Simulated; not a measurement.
# MnInNi2, r2SCAN: a self-consistent calculation at fixed positions

Program: an electronic-structure code (development build), plane waves with its own PAW datasets. The cell is disordered. It was generated, and needn't be a real material.

## Input

Lengths are in Å, energies in eV and positions fractional. Keys for the starting density, mixing and convergence are left out.

```yaml
crystal:
  lattice:
    - [4.314506, 0.094615, 0.224106]
    - [-0.259984, 3.181485, -0.19471]
    - [-0.414846, -0.706428, 4.318898]
  atoms:
    - { symbol: Mn, position: [0.597406, 0.672367, 0.08003] }
    - { symbol: In, position: [0.087105, 0.768714, 0.779235] }
    - { symbol: Ni, position: [0.517419, 0.198262, 0.559661] }
    - { symbol: Ni, position: [0.091034, 0.392643, 0.22507] }
kpoints:
  mp_grid: { grid: [4, 6, 4], shift: [0.0, 0.5, 0.0] }
magnetization:
  spin_polarized: false
scf:
  occupations: { method: methfessel_paxton, width: 0.0124 }
  lower_state_search: "off"
hamiltonian:
  pseudopotentials: { kind: paw }
  xc: r2scan
basis:
  ecutwfc: 500
```

## Result

- Free energy: -21203.3005 eV per cell, -5300.8251 eV per atom (its zero depends on the PAW datasets)
- Energy extrapolated to zero smearing: -21203.3005 eV per cell
- Valence electrons: 64
- k-points at the start of the run: 48
- Spin: not polarised

Electrons near each atom are the smooth valence density's integral over a sphere (radii in Å: Mn 1.40, In 1.40, Ni 1.38). The spheres may overlap, only waves up to 11 Å⁻¹ are summed, and the values aren't ionic charges.

| Atom | Electrons |
|---|---|
| Mn 1 | 14.48 |
| In 2 | 11.80 |
| Ni 3 | 17.57 |
| Ni 4 | 17.78 |

Long-wave Fourier components of the smooth valence density, as its integral over the cell times exp(-iG·r), in electrons:

| h k l | d, Å | Re | Im |
|---|---|---|---|
| 1 0 0 | 4.305 | -4.23 | -4.69 |
| 0 0 1 | 4.288 | 0.56 | -6.12 |
| 1 0 -1 | 3.136 | 9.35 | 7.91 |
| 0 1 0 | 3.117 | -10.5 | -4.66 |
| 1 0 1 | 2.949 | 6.97 | -3.92 |
| 0 1 -1 | 2.828 | -3.17 | 4.56 |
| 1 -1 0 | 2.619 | -3.72 | -1.26 |
| 1 1 0 | 2.440 | -12.0 | 6.58 |
| 1 -1 1 | 2.393 | 32.9 | 10.1 |
| 1 1 -1 | 2.335 | 14.2 | -32.2 |
| 0 1 1 | 2.297 | -13.4 | 29.6 |
| 2 0 0 | 2.152 | 20.6 | -24.7 |
| 0 0 2 | 2.144 | -2.96 | -15.8 |
| 1 -1 -1 | 2.104 | -10.6 | 16.8 |

This state isn't known to be the ground state.
